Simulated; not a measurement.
# S3TeSb2Co4, a composed functional: a self-consistent calculation at fixed positions

Program: an electronic-structure code (development build), plane waves with its own PAW datasets. The cell is a crystal's, with a point defect. It was generated, and needn't be a real material.

## Input

Lengths are in Å, energies in eV and positions fractional. Keys for the starting density, mixing and convergence are left out.

```yaml
crystal:
  lattice:
    - [0.086762, 7.714383, -0.136661]
    - [3.844847, 0.043381, 0.03192]
    - [1.88884, 2.068609, -6.615171]
  atoms:
    - { symbol: S, position: [0.180546, 0.375244, 0.305056] }
    - { symbol: S, position: [0.673426, 0.339033, 0.290112] }
    - { symbol: Te, position: [0.331105, 0.659783, 0.699146] }
    - { symbol: S, position: [0.838427, 0.64475, 0.69434] }
    - { symbol: Sb, position: [0.990534, 0.992837, 0.003781] }
    - { symbol: Sb, position: [0.51451, 0.007686, 0.006207] }
    - { symbol: Co, position: [0.370263, 0.288577, 0.484395] }
    - { symbol: Co, position: [0.894335, 0.276747, 0.483107] }
    - { symbol: Co, position: [0.134912, 0.735971, 0.508214] }
    - { symbol: Co, position: [0.634195, 0.763016, 0.50943] }
kpoints:
  mp_grid: { grid: [3, 5, 3], shift: [0.0, 0.0, 0.5] }
magnetization:
  spin_polarized: false
scf:
  occupations: { method: fermi_dirac }
  lower_state_search: "off"
hamiltonian:
  pseudopotentials: { kind: paw }
  xc: { exchange: rpw86, correlation: lda }
basis:
  ecutwfc: 420
```

## Result

- Free energy: -43799.5393 eV per cell, -4379.9539 eV per atom (its zero depends on the PAW datasets)
- Energy extrapolated to zero smearing: -43799.3248 eV per cell
- Valence electrons: 132
- k-points at the start of the run: 23
- Spin: not polarised

Electrons near each atom are the smooth valence density's integral over a sphere (radii in Å: S 1.32, Te 1.40, Sb 1.40, Co 1.39). The spheres may overlap, only waves up to 11 Å⁻¹ are summed, and the values aren't ionic charges.

| Atom | Electrons |
|---|---|
| S 1 | 5.58 |
| S 2 | 5.38 |
| Te 3 | 14.52 |
| S 4 | 5.44 |
| Sb 5 | 12.89 |
| Sb 6 | 12.89 |
| Co 7 | 17.15 |
| Co 8 | 16.79 |
| Co 9 | 17.11 |
| Co 10 | 16.86 |

Long-wave Fourier components of the smooth valence density, as its integral over the cell times exp(-iG·r), in electrons:

| h k l | d, Å | Re | Im |
|---|---|---|---|
| 1 0 0 | 7.329 | -2.86 | -8.03 |
| 0 0 1 | 6.593 | -46.0 | 6.12 |
| 1 0 1 | 5.902 | 6.93 | 2.68 |
| 1 0 -1 | 4.282 | -6.97 | 9.38 |
| 2 0 1 | 3.736 | 11.8 | -6.69 |
| 0 1 0 | 3.707 | 2.29 | 7.10 |
| 0 1 1 | 3.673 | 9.15 | -6.47 |
| 2 0 0 | 3.664 | 7.85 | 6.04 |
| 1 1 1 | 3.442 | 0.92 | 7.50 |
| 1 0 2 | 3.434 | 1.48 | 7.83 |
| 1 -1 0 | 3.394 | -4.11 | 11.2 |
| 0 0 2 | 3.297 | 55.8 | -3.46 |
| 1 1 0 | 3.228 | 4.89 | 4.43 |
| 1 -1 -1 | 3.145 | 6.34 | -2.67 |

This state isn't known to be the ground state.
